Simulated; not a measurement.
# CsF6NbNa2S2N4, a composed functional: a self-consistent calculation at fixed positions

Program: an electronic-structure code (development build), plane waves with its own PAW datasets. The cell is a stack of two films. It was generated, and needn't be a real material.

## Input

Lengths are in Å, energies in eV and positions fractional. Keys for the starting density, mixing and convergence are left out.

```yaml
crystal:
  lattice:
    - [6.618497, 0.006863, -0.027941]
    - [-0.405235, 5.514229, 0.00428]
    - [-0.035893, 0.003919, 8.478561]
  atoms:
    - { symbol: Cs, position: [0.155559, 0.188591, 0.239172] }
    - { symbol: F, position: [0.566315, 0.479182, 0.06076] }
    - { symbol: F, position: [0.419183, 0.775286, 0.291302] }
    - { symbol: F, position: [0.607979, 0.406074, 0.361324] }
    - { symbol: F, position: [0.754862, 0.898009, 0.410358] }
    - { symbol: F, position: [0.915639, 0.602589, 0.194787] }
    - { symbol: F, position: [0.70795, 0.98011, 0.117974] }
    - { symbol: Nb, position: [0.6507, 0.689528, 0.245277] }
    - { symbol: Na, position: [0.864539, 0.031591, 0.88522] }
    - { symbol: Na, position: [0.986763, 0.526198, 0.597108] }
    - { symbol: S, position: [0.46134, 0.041648, 0.739491] }
    - { symbol: S, position: [0.380562, 0.543521, 0.756461] }
    - { symbol: "N", position: [0.214843, 0.2872, 0.785151] }
    - { symbol: "N", position: [0.646492, 0.774873, 0.692072] }
    - { symbol: "N", position: [0.660078, 0.282825, 0.685594] }
    - { symbol: "N", position: [0.228065, 0.792388, 0.790412] }
kpoints:
  mp_grid: { grid: [3, 3, 2], shift: [0.5, 0.5, 0.0] }
magnetization:
  spin_polarized: false
scf:
  occupations: { method: cold, width: 0.0297 }
  lower_state_search: "off"
hamiltonian:
  pseudopotentials: { kind: paw }
  xc: { exchange: r2scan, correlation: pbesol }
basis:
  ecutwfc: 500
```

## Result

- Free energy: -21473.6113 eV per cell, -1342.1007 eV per atom (its zero depends on the PAW datasets)
- Energy extrapolated to zero smearing: -21473.6101 eV per cell
- Valence electrons: 114
- k-points at the start of the run: 10
- Spin: not polarised

Electrons near each atom are the smooth valence density's integral over a sphere (radii in Å: Cs 1.40, F 0.96, Nb 1.40, Na 1.40, S 1.32, N 1.02). The spheres may overlap, only waves up to 11 Å⁻¹ are summed, and the values aren't ionic charges.

| Atom | Electrons |
|---|---|
| Cs 1 | 6.68 |
| F 2 | 6.73 |
| F 3 | 6.93 |
| F 4 | 6.79 |
| F 5 | 6.77 |
| F 6 | 6.81 |
| F 7 | 6.79 |
| Nb 8 | 12.85 |
| Na 9 | 8.23 |
| Na 10 | 8.16 |
| S 11 | 5.42 |
| S 12 | 5.73 |
| N 13 | 4.69 |
| N 14 | 4.45 |
| N 15 | 4.52 |
| N 16 | 4.70 |

Long-wave Fourier components of the smooth valence density, as its integral over the cell times exp(-iG·r), in electrons:

| h k l | d, Å | Re | Im |
|---|---|---|---|
| 0 0 1 | 8.478 | 0.67 | -8.44 |
| 1 0 0 | 6.601 | -14.1 | 24.3 |
| 0 1 0 | 5.515 | -5.86 | 13.9 |
| 1 0 -1 | 5.230 | -16.8 | -7.34 |
| 1 0 1 | 5.188 | 16.1 | 6.75 |
| 0 1 1 | 4.625 | 20.2 | 1.94 |
| 0 1 -1 | 4.621 | -5.59 | -8.43 |
| 1 -1 0 | 4.391 | 12.5 | 10.5 |
| 0 0 2 | 4.239 | -34.5 | -2.73 |
| 1 1 0 | 4.089 | -6.71 | -1.74 |
| 1 -1 -1 | 3.909 | 10.7 | 19.0 |
| 1 -1 1 | 3.889 | 7.66 | -9.63 |
| 1 1 -1 | 3.690 | 23.4 | -3.33 |
| 1 1 1 | 3.677 | -3.14 | 9.04 |

This state isn't known to be the ground state.
